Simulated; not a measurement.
# SnNi3N, PBE: a self-consistent calculation at fixed positions

Program: an electronic-structure code (development build), plane waves with its own PAW datasets. The cell is a known structure type with other elements put in, at an estimated volume. It was generated, and needn't be a real material.

## Input

Lengths are in Å, energies in eV and positions fractional. Keys for the starting density, mixing and convergence are left out.

```yaml
crystal:
  lattice:
    - [3.966871, 0.0, 0.0]
    - [0.0, 3.966871, 0.0]
    - [0.0, 0.0, 3.966871]
  atoms:
    - { symbol: Sn, position: [0.0, 0.0, 0.0] }
    - { symbol: Ni, position: [0.0, 0.5, 0.5] }
    - { symbol: Ni, position: [0.5, 0.0, 0.5] }
    - { symbol: Ni, position: [0.5, 0.5, 0.0] }
    - { symbol: "N", position: [0.5, 0.5, 0.5] }
kpoints:
  mp_grid: { grid: [5, 5, 5], shift: [0.0, 0.0, 0.0] }
magnetization:
  spin_polarized: false
scf:
  occupations: { method: fermi_dirac, width: 0.1112 }
  lower_state_search: "off"
hamiltonian:
  pseudopotentials: { kind: paw }
  xc: pbe
basis:
  ecutwfc: 420
```

## Result

- Free energy: -23927.3114 eV per cell, -4785.4623 eV per atom (its zero depends on the PAW datasets)
- Energy extrapolated to zero smearing: -23927.2320 eV per cell
- Valence electrons: 73
- k-points at the start of the run: 10
- Spin: not polarised

Electrons near each atom are the smooth valence density's integral over a sphere (radii in Å: Sn 1.40, Ni 1.38, N 1.02). The spheres may overlap, only waves up to 11 Å⁻¹ are summed, and the values aren't ionic charges.

| Atom | Electrons |
|---|---|
| Sn 1 | 12.30 |
| Ni 2 | 17.83 |
| Ni 3 | 17.83 |
| Ni 4 | 17.83 |
| N 5 | 4.91 |

Long-wave Fourier components of the smooth valence density, as its integral over the cell times exp(-iG·r), in electrons:

| h k l | d, Å | Re | Im |
|---|---|---|---|
| 0 0 1 | 3.967 | -9.15 | 0.00 |
| 0 1 0 | 3.967 | -9.15 | 0.00 |
| 1 0 0 | 3.967 | -9.15 | 0.00 |
| 0 1 1 | 2.805 | -2.42 | 0.00 |
| 0 1 -1 | 2.805 | -2.42 | 0.00 |
| 1 0 1 | 2.805 | -2.42 | 0.00 |
| 1 0 -1 | 2.805 | -2.42 | 0.00 |
| 1 1 0 | 2.805 | -2.42 | 0.00 |
| 1 -1 0 | 2.805 | -2.42 | 0.00 |
| 1 1 1 | 2.290 | 38.5 | 0.00 |
| 1 1 -1 | 2.290 | 38.5 | 0.00 |
| 1 -1 1 | 2.290 | 38.5 | 0.00 |
| 1 -1 -1 | 2.290 | 38.5 | 0.00 |
| 0 0 2 | 1.983 | 38.4 | 0.00 |

This state isn't known to be the ground state.
